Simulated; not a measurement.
# Cd4Bi8Se16, r2SCAN: a self-consistent calculation at fixed positions

Program: an electronic-structure code (development build), plane waves with its own PAW datasets. The cell is a crystal's, with a point defect. It was generated, and needn't be a real material.

## Input

Lengths are in Å, energies in eV and positions fractional. Keys for the starting density, mixing and convergence are left out.

```yaml
crystal:
  lattice:
    - [-0.05709, 8.78296, 0.138691]
    - [7.5862, -2.245553, -0.221383]
    - [-0.180073, 1.988515, -12.835255]
  atoms:
    - { symbol: Cd, position: [0.007235, 0.972144, 0.98185] }
    - { symbol: Cd, position: [0.528647, 0.98829, 0.999174] }
    - { symbol: Cd, position: [0.974217, 0.489682, 0.510872] }
    - { symbol: Cd, position: [0.500208, 0.507311, 0.500313] }
    - { symbol: Bi, position: [0.115598, 0.069656, 0.648867] }
    - { symbol: Bi, position: [0.590337, 0.073622, 0.642613] }
    - { symbol: Bi, position: [0.387338, 0.92019, 0.358081] }
    - { symbol: Bi, position: [0.908658, 0.917814, 0.369383] }
    - { symbol: Bi, position: [0.165451, 0.567419, 0.853494] }
    - { symbol: Se, position: [0.684556, 0.569284, 0.85465] }
    - { symbol: Bi, position: [0.334028, 0.453634, 0.14093] }
    - { symbol: Bi, position: [0.816756, 0.462511, 0.152521] }
    - { symbol: Se, position: [0.34672, 0.301301, 0.944426] }
    - { symbol: Se, position: [0.871898, 0.316415, 0.929825] }
    - { symbol: Se, position: [0.15991, 0.68311, 0.067991] }
    - { symbol: Se, position: [0.631287, 0.716074, 0.071463] }
    - { symbol: Se, position: [0.496014, 0.807894, 0.812643] }
    - { symbol: Se, position: [0.996709, 0.825893, 0.819432] }
    - { symbol: Se, position: [0.019533, 0.155853, 0.171827] }
    - { symbol: Bi, position: [0.510493, 0.179217, 0.173329] }
    - { symbol: Se, position: [0.345147, 0.827364, 0.574579] }
    - { symbol: Se, position: [0.827398, 0.822071, 0.584727] }
    - { symbol: Se, position: [0.213259, 0.189255, 0.413975] }
    - { symbol: Se, position: [0.689033, 0.188039, 0.450051] }
    - { symbol: Se, position: [0.42973, 0.347992, 0.684556] }
    - { symbol: Se, position: [0.897867, 0.345881, 0.68053] }
    - { symbol: Se, position: [0.076158, 0.622577, 0.326584] }
    - { symbol: Se, position: [0.588219, 0.641867, 0.300099] }
kpoints:
  mp_grid: { grid: [2, 3, 2], shift: [0.5, 0.5, 0.0] }
magnetization:
  spin_polarized: false
scf:
  occupations: { method: fermi_dirac }
  lower_state_search: "off"
hamiltonian:
  pseudopotentials: { kind: paw }
  xc: r2scan
basis:
  ecutwfc: 500
```

## Result

- Free energy: -220015.6727 eV per cell, -7857.7026 eV per atom (its zero depends on the PAW datasets)
- Energy extrapolated to zero smearing: -220015.5411 eV per cell
- Valence electrons: 456
- k-points at the start of the run: 6
- Spin: not polarised

Electrons near each atom are the smooth valence density's integral over a sphere (radii in Å: Cd 1.40, Bi 1.40, Se 1.40). The spheres may overlap, only waves up to 11 Å⁻¹ are summed, and the values aren't ionic charges.

| Atom | Electrons |
|---|---|
| Cd 1 | 18.63 |
| Cd 2 | 18.63 |
| Cd 3 | 18.71 |
| Cd 4 | 18.51 |
| Bi 5 | 12.55 |
| Bi 6 | 12.72 |
| Bi 7 | 12.60 |
| Bi 8 | 12.53 |
| Bi 9 | 12.57 |
| Se 10 | 14.48 |
| Bi 11 | 12.64 |
| Bi 12 | 12.59 |
| Se 13 | 14.80 |
| Se 14 | 14.83 |
| Se 15 | 14.91 |
| Se 16 | 14.84 |
| Se 17 | 14.87 |
| Se 18 | 15.04 |
| Se 19 | 14.85 |
| Bi 20 | 12.95 |
| Se 21 | 14.98 |
| Se 22 | 14.91 |
| Se 23 | 14.86 |
| Se 24 | 14.97 |
| Se 25 | 14.91 |
| Se 26 | 14.98 |
| Se 27 | 14.92 |
| Se 28 | 14.89 |

Long-wave Fourier components of the smooth valence density, as its integral over the cell times exp(-iG·r), in electrons:

| h k l | d, Å | Re | Im |
|---|---|---|---|
| 0 0 1 | 12.865 | 2.33 | 8.38 |
| 1 0 0 | 8.329 | -4.16 | 4.84 |
| 0 1 0 | 7.573 | -10.7 | 9.94 |
| 1 0 1 | 7.466 | -5.16 | -0.60 |
| 1 -1 0 | 6.640 | 3.63 | -4.30 |
| 1 0 -1 | 6.597 | 10.1 | -6.10 |
| 0 1 1 | 6.559 | -1.86 | 14.2 |
| 0 1 -1 | 6.494 | 1.54 | 3.95 |
| 0 0 2 | 6.433 | 46.6 | -3.27 |
| 1 -1 1 | 6.150 | 11.1 | 4.20 |
| 1 -1 -1 | 5.679 | 4.09 | 14.4 |
| 1 0 2 | 5.460 | 3.24 | 14.5 |
| 1 1 0 | 4.937 | -3.42 | -7.99 |
| 0 1 2 | 4.931 | -14.5 | -6.32 |

This state isn't known to be the ground state.
